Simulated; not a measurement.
# Pb2Pd4Pr4, r2SCAN: a self-consistent calculation at fixed positions

Program: an electronic-structure code (development build), plane waves with its own PAW datasets. The cell is a known structure type with other elements put in, at an estimated volume. It was generated, and needn't be a real material.

## Input

Lengths are in Å, energies in eV and positions fractional. Keys for the starting density, mixing and convergence are left out.

```yaml
crystal:
  lattice:
    - [7.81438, 0.0, 0.0]
    - [0.0, 7.81438, 0.0]
    - [0.0, 0.0, 3.73575]
  atoms:
    - { symbol: Pb, position: [0.0, 0.0, 0.0] }
    - { symbol: Pb, position: [0.5, 0.5, 0.0] }
    - { symbol: Pd, position: [0.3762, 0.8762, 0.0] }
    - { symbol: Pd, position: [0.1238, 0.3762, 0.0] }
    - { symbol: Pd, position: [0.6238, 0.1238, 0.0] }
    - { symbol: Pd, position: [0.8762, 0.6238, 0.0] }
    - { symbol: Pr, position: [0.1746, 0.6746, 0.5] }
    - { symbol: Pr, position: [0.3254, 0.1746, 0.5] }
    - { symbol: Pr, position: [0.8254, 0.3254, 0.5] }
    - { symbol: Pr, position: [0.6746, 0.8254, 0.5] }
kpoints:
  mp_grid: { grid: [3, 3, 5], shift: [0.5, 0.5, 0.5] }
magnetization:
  spin_polarized: false
scf:
  occupations: { method: fermi_dirac }
  lower_state_search: standard
hamiltonian:
  pseudopotentials: { kind: paw }
  xc: r2scan
basis:
  ecutwfc: 500
```

## Result

- Free energy: -79582.7101 eV per cell, -7958.2710 eV per atom (its zero depends on the PAW datasets)
- Energy extrapolated to zero smearing: -79582.0768 eV per cell
- Valence electrons: 152
- k-points at the start of the run: 9
- Spin: not polarised

Electrons near each atom are the smooth valence density's integral over a sphere (radii in Å: Pb 1.40, Pd 1.40, Pr 1.40). The spheres may overlap, only waves up to 11 Å⁻¹ are summed, and the values aren't ionic charges.

| Atom | Electrons |
|---|---|
| Pb 1 | 12.14 |
| Pb 2 | 12.14 |
| Pd 3 | 17.45 |
| Pd 4 | 17.45 |
| Pd 5 | 17.45 |
| Pd 6 | 17.45 |
| Pr 7 | 10.47 |
| Pr 8 | 10.47 |
| Pr 9 | 10.47 |
| Pr 10 | 10.47 |

Long-wave Fourier components of the smooth valence density, as its integral over the cell times exp(-iG·r), in electrons:

| h k l | d, Å | Re | Im |
|---|---|---|---|
| 1 1 0 | 5.526 | -17.3 | 0.00 |
| 1 -1 0 | 5.526 | -17.3 | 0.00 |
| 0 2 0 | 3.907 | 2.06 | 0.00 |
| 2 0 0 | 3.907 | 2.06 | 0.00 |
| 0 0 1 | 3.736 | 43.5 | 0.00 |
| 1 2 0 | 3.495 | 17.0 | 0.00 |
| 1 -2 0 | 3.495 | -17.0 | 0.00 |
| 2 1 0 | 3.495 | -17.0 | 0.00 |
| 2 -1 0 | 3.495 | 17.0 | 0.00 |
| 1 1 1 | 3.095 | -3.94 | 0.00 |
| 1 1 -1 | 3.095 | -3.94 | 0.00 |
| 1 -1 1 | 3.095 | -3.94 | 0.00 |
| 1 -1 -1 | 3.095 | -3.94 | 0.00 |
| 2 2 0 | 2.763 | 20.4 | 0.00 |

This state isn't known to be the ground state.
